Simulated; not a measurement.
# NiSi3P4, PBE: a self-consistent calculation at fixed positions

Program: an electronic-structure code (development build), plane waves with its own PAW datasets. The cell matches entry 1535789 of the Crystallography Open Database, at 1.014 times its volume per atom.

## Input

Lengths are in Å, energies in eV and positions fractional. Keys for the starting density, mixing and convergence are left out.

```yaml
crystal:
  lattice:
    - [0.0, 5.183584, 0.0]
    - [5.183584, 0.0, 0.0]
    - [2.591792, 2.591792, -5.198855]
  atoms:
    - { symbol: Ni, position: [0.0, 0.0, 0.0] }
    - { symbol: Si, position: [0.5, 0.5, 0.0] }
    - { symbol: P, position: [0.6386, 0.1242, 0.2372] }
    - { symbol: P, position: [0.8758, 0.8758, 0.7628] }
    - { symbol: P, position: [0.1242, 0.6386, 0.2372] }
    - { symbol: P, position: [0.3614, 0.3614, 0.7628] }
    - { symbol: Si, position: [0.25, 0.75, 0.5] }
    - { symbol: Si, position: [0.75, 0.25, 0.5] }
kpoints:
  mp_grid: { grid: [4, 4, 4], shift: [0.0, 0.0, 0.5] }
magnetization:
  spin_polarized: false
scf:
  occupations: { method: fermi_dirac }
  lower_state_search: "off"
hamiltonian:
  pseudopotentials: { kind: paw }
  xc: pbe
total_charge: -1
basis:
  ecutwfc: 420
```

## Result

- Free energy: -10762.6234 eV per cell, -1345.3279 eV per atom (its zero depends on the PAW datasets)
- Energy extrapolated to zero smearing: -10762.5724 eV per cell
- Valence electrons: 51
- k-points at the start of the run: 11
- Spin: not polarised

Electrons near each atom are the smooth valence density's integral over a sphere (radii in Å: Ni 1.38, Si 1.40, P 1.39). The spheres may overlap, only waves up to 11 Å⁻¹ are summed, and the values aren't ionic charges.

| Atom | Electrons |
|---|---|
| Ni 1 | 18.37 |
| Si 2 | 3.83 |
| P 3 | 5.04 |
| P 4 | 5.04 |
| P 5 | 5.04 |
| P 6 | 5.04 |
| Si 7 | 3.70 |
| Si 8 | 3.70 |

Long-wave Fourier components of the smooth valence density, as its integral over the cell times exp(-iG·r), in electrons:

| h k l | d, Å | Re | Im |
|---|---|---|---|
| 0 0 1 | 5.199 | 14.9 | 0.00 |
| 0 1 0 | 4.639 | 14.1 | 0.00 |
| 0 1 1 | 4.639 | 14.1 | 0.00 |
| 1 0 0 | 4.639 | 14.1 | 0.00 |
| 1 0 1 | 4.639 | 14.1 | 0.00 |
| 1 1 1 | 3.665 | 13.3 | 0.00 |
| 1 -1 0 | 3.665 | 13.3 | 0.00 |
| 1 1 0 | 2.996 | 16.8 | 7.13 |
| 1 1 2 | 2.996 | 16.8 | -7.13 |
| 1 -1 1 | 2.996 | 16.8 | 7.13 |
| 1 -1 -1 | 2.996 | 16.8 | -7.13 |
| 0 1 2 | 2.881 | 12.3 | 0.00 |
| 0 1 -1 | 2.881 | 12.3 | 0.00 |
| 1 0 2 | 2.881 | 12.3 | 0.00 |

This state isn't known to be the ground state.
